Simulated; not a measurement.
# Pr2Te2, PBE: a self-consistent calculation at fixed positions

Program: an electronic-structure code (development build), plane waves with its own PAW datasets. The cell matches entry 9008705 of the Crystallography Open Database, at 0.961 times its volume per atom.

## Input

Lengths are in Å, energies in eV and positions fractional. Keys for the starting density, mixing and convergence are left out.

```yaml
crystal:
  lattice:
    - [3.11281536, 3.11281536, 6.22563072]
    - [-3.11281536, 3.11281536, 0.0]
    - [3.11281536, 3.11281536, 0.0]
  atoms:
    - { symbol: Pr, position: [0.0, 0.0, 0.0], spin: 2.0 }
    - { symbol: Pr, position: [0.5, 0.5, 0.0], spin: 2.0 }
    - { symbol: Te, position: [0.0, 0.5, 0.5] }
    - { symbol: Te, position: [0.5, 0.0, 0.5] }
kpoints:
  mp_grid: { grid: [3, 4, 5], shift: [0.5, 0.0, 0.0] }
magnetization:
  spin_polarized: true
scf:
  occupations: { method: cold, width: 0.0934 }
hamiltonian:
  pseudopotentials: { kind: paw }
  xc: pbe
basis:
  ecutwfc: 420
```

## Result

- Free energy: -27835.0095 eV per cell, -6958.7524 eV per atom (its zero depends on the PAW datasets)
- Energy extrapolated to zero smearing: -27835.0171 eV per cell
- Valence electrons: 58
- k-points at the start of the run: 31 (the crystal's symmetry wasn't imposed)
- Spin: collinear
- Total spin moment of the cell: about 5.1 μB

Electrons near each atom are the smooth valence density's integral over a sphere (radii in Å: Pr 1.40, Te 1.40). The spheres may overlap, only waves up to 11 Å⁻¹ are summed, and the values aren't ionic charges. The spin moments are the program's own, from other spheres that don't overlap.

| Atom | Electrons | Spin moment, μB |
|---|---|---|
| Pr 1 | 10.52 | 2.32 |
| Pr 2 | 10.52 | 2.32 |
| Te 3 | 14.32 | -0.03 |
| Te 4 | 14.32 | -0.03 |

Long-wave Fourier components of the smooth valence density, as its integral over the cell times exp(-iG·r), in electrons:

| h k l | d, Å | Re | Im |
|---|---|---|---|
| 0 0 1 | 3.594 | -7.63 | 0.00 |
| 1 1 0 | 3.594 | -7.63 | 0.00 |
| 1 -1 0 | 3.594 | -7.63 | 0.00 |
| 2 0 1 | 3.594 | -7.63 | 0.00 |
| 1 1 1 | 3.113 | 31.3 | 0.00 |
| 1 -1 1 | 3.113 | 31.3 | 0.00 |
| 2 0 0 | 3.113 | 31.3 | 0.00 |
| 0 2 0 | 2.201 | 20.0 | 0.00 |
| 1 1 -1 | 2.201 | 20.0 | 0.00 |
| 1 -1 -1 | 2.201 | 20.0 | 0.00 |
| 2 0 2 | 2.201 | 20.0 | 0.00 |
| 3 1 1 | 2.201 | 20.0 | 0.00 |
| 3 -1 1 | 2.201 | 20.0 | 0.00 |
| 0 2 1 | 1.877 | -6.71 | 0.00 |

This state isn't known to be the ground state. An open f shell has many self-consistent states, and a run often ends in a higher one.
